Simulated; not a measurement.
# PtTe2H4La2, r2SCAN: a self-consistent calculation at fixed positions

Program: an electronic-structure code (development build), plane waves with its own PAW datasets. The cell is a stack of two films. It was generated, and needn't be a real material.

## Input

Lengths are in Å, energies in eV and positions fractional. Keys for the starting density, mixing and convergence are left out.

```yaml
crystal:
  lattice:
    - [4.10126, -0.023168, -0.04136]
    - [2.070693, -3.519115, -0.015898]
    - [-0.127362, -0.017003, 12.018261]
  atoms:
    - { symbol: Pt, position: [0.062423, 0.65816, 0.382393] }
    - { symbol: Te, position: [0.385801, 0.061571, 0.061862] }
    - { symbol: Te, position: [0.787344, 0.380472, 0.251746] }
    - { symbol: H, position: [0.263241, 0.518243, 0.551536] }
    - { symbol: H, position: [0.620713, 0.765408, 0.817281] }
    - { symbol: H, position: [0.925551, 0.191596, 0.679045] }
    - { symbol: H, position: [0.269228, 0.55088, 0.977643] }
    - { symbol: La, position: [0.913143, 0.145686, 0.517948] }
    - { symbol: La, position: [0.247056, 0.536369, 0.757747] }
kpoints:
  mp_grid: { grid: [5, 5, 2], shift: [0.5, 0.5, 0.0] }
magnetization:
  spin_polarized: false
scf:
  occupations: { method: fermi_dirac }
  lower_state_search: "off"
hamiltonian:
  pseudopotentials: { kind: paw }
  xc: r2scan
basis:
  ecutwfc: 500
```

## Result

- Free energy: -39120.6847 eV per cell, -4346.7427 eV per atom (its zero depends on the PAW datasets)
- Energy extrapolated to zero smearing: -39120.6345 eV per cell
- Valence electrons: 76
- k-points at the start of the run: 26
- Spin: not polarised

Electrons near each atom are the smooth valence density's integral over a sphere (radii in Å: Pt 1.40, Te 1.40, H 0.66, La 1.40). The spheres may overlap, only waves up to 11 Å⁻¹ are summed, and the values aren't ionic charges.

| Atom | Electrons |
|---|---|
| Pt 1 | 17.31 |
| Te 2 | 13.93 |
| Te 3 | 14.11 |
| H 4 | 0.69 |
| H 5 | 0.66 |
| H 6 | 0.74 |
| H 7 | 0.56 |
| La 8 | 8.61 |
| La 9 | 8.13 |

Long-wave Fourier components of the smooth valence density, as its integral over the cell times exp(-iG·r), in electrons:

| h k l | d, Å | Re | Im |
|---|---|---|---|
| 0 0 1 | 12.016 | -8.43 | -19.4 |
| 0 0 2 | 6.008 | -2.10 | 4.96 |
| 0 0 3 | 4.005 | 6.97 | -13.2 |
| 1 1 0 | 3.558 | -0.80 | 2.97 |
| 1 0 0 | 3.522 | 10.4 | -4.23 |
| 0 1 0 | 3.507 | -7.57 | -3.26 |
| 1 1 -1 | 3.427 | -6.33 | -11.7 |
| 1 0 -1 | 3.398 | -28.7 | 0.80 |
| 1 1 1 | 3.396 | -18.3 | -8.31 |
| 0 1 1 | 3.369 | 8.06 | -2.35 |
| 0 1 -1 | 3.364 | 13.1 | -10.2 |
| 1 0 1 | 3.363 | -11.8 | -11.9 |
| 1 1 -2 | 3.084 | 5.44 | 0.88 |
| 1 0 -2 | 3.065 | -3.09 | -23.3 |

This state isn't known to be the ground state.
